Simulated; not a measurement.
# Ba2B2O6Mg, r2SCAN: a self-consistent calculation at fixed positions

Program: an electronic-structure code (development build), plane waves with its own PAW datasets. The cell is a slab in vacuum. It was generated, and needn't be a real material.

## Input

Lengths are in Å, energies in eV and positions fractional. Keys for the starting density, mixing and convergence are left out.

```yaml
crystal:
  lattice:
    - [6.36234, 0.0, 0.0]
    - [-2.280296, 4.870575, 0.0]
    - [0.0, 0.0, 20.90273411]
  atoms:
    - { symbol: Ba, position: [0.515539, 0.487292, 0.53896669] }
    - { symbol: Ba, position: [0.298769, 0.903834, 0.45111182] }
    - { symbol: B, position: [0.044378, 0.770181, 0.59335463] }
    - { symbol: B, position: [0.771704, 0.637478, 0.40664537] }
    - { symbol: O, position: [0.191402, 0.35338, 0.43168284] }
    - { symbol: O, position: [0.077787, 0.587874, 0.55202779] }
    - { symbol: O, position: [0.070293, 0.994009, 0.54451831] }
    - { symbol: O, position: [0.598213, 0.071239, 0.55499596] }
    - { symbol: O, position: [0.709489, 0.340257, 0.43487264] }
    - { symbol: O, position: [0.693989, 0.816625, 0.44589474] }
    - { symbol: Mg, position: [0.896099, 0.190737, 0.49363881] }
kpoints:
  mp_grid: { grid: [3, 4, 1], shift: [0.5, 0.5, 0.0] }
magnetization:
  spin_polarized: false
scf:
  occupations: { method: fermi_dirac }
  lower_state_search: "off"
hamiltonian:
  pseudopotentials: { kind: paw }
  xc: r2scan
efield:
  axis: 3
  dipole_correction: true
basis:
  ecutwfc: 500
```

## Result

- Free energy: -17581.5843 eV per cell, -1598.3258 eV per atom (its zero depends on the PAW datasets)
- Energy extrapolated to zero smearing: -17581.4614 eV per cell
- Valence electrons: 72
- k-points at the start of the run: 6
- Spin: not polarised

Electrons near each atom are the smooth valence density's integral over a sphere (radii in Å: Ba 1.40, B 1.15, O 0.95, Mg 1.40). The spheres may overlap, only waves up to 11 Å⁻¹ are summed, and the values aren't ionic charges.

| Atom | Electrons |
|---|---|
| Ba 1 | 7.39 |
| Ba 2 | 7.39 |
| B 3 | 3.54 |
| B 4 | 3.01 |
| O 5 | 5.51 |
| O 6 | 5.77 |
| O 7 | 5.71 |
| O 8 | 5.54 |
| O 9 | 5.64 |
| O 10 | 5.72 |
| Mg 11 | 9.34 |

Long-wave Fourier components of the smooth valence density, as the integral over the cell of the density times exp(-iG·r), in electrons:

| h k l | d, Å | Re | Im |
|---|---|---|---|
| 0 0 1 | 20.903 | -67.1 | -2.25 |
| 0 0 2 | 10.451 | 53.7 | 3.71 |
| 0 0 3 | 6.968 | -35.4 | -3.87 |
| 1 0 0 | 5.762 | 4.35 | 4.47 |
| 1 0 1 | 5.555 | -2.54 | -2.85 |
| 1 0 -1 | 5.555 | -5.76 | -5.73 |
| 0 0 4 | 5.226 | 16.3 | 2.66 |
| 1 0 2 | 5.046 | 0.90 | 1.36 |
| 1 0 -2 | 5.046 | 6.51 | 6.33 |
| 1 -1 0 | 4.876 | -3.16 | 2.56 |
| 0 1 0 | 4.871 | 2.80 | -5.01 |
| 1 -1 1 | 4.749 | 4.89 | -4.33 |
| 1 -1 -1 | 4.749 | 1.13 | -1.83 |
| 0 1 1 | 4.744 | -4.67 | 6.57 |

This state isn't known to be the ground state.
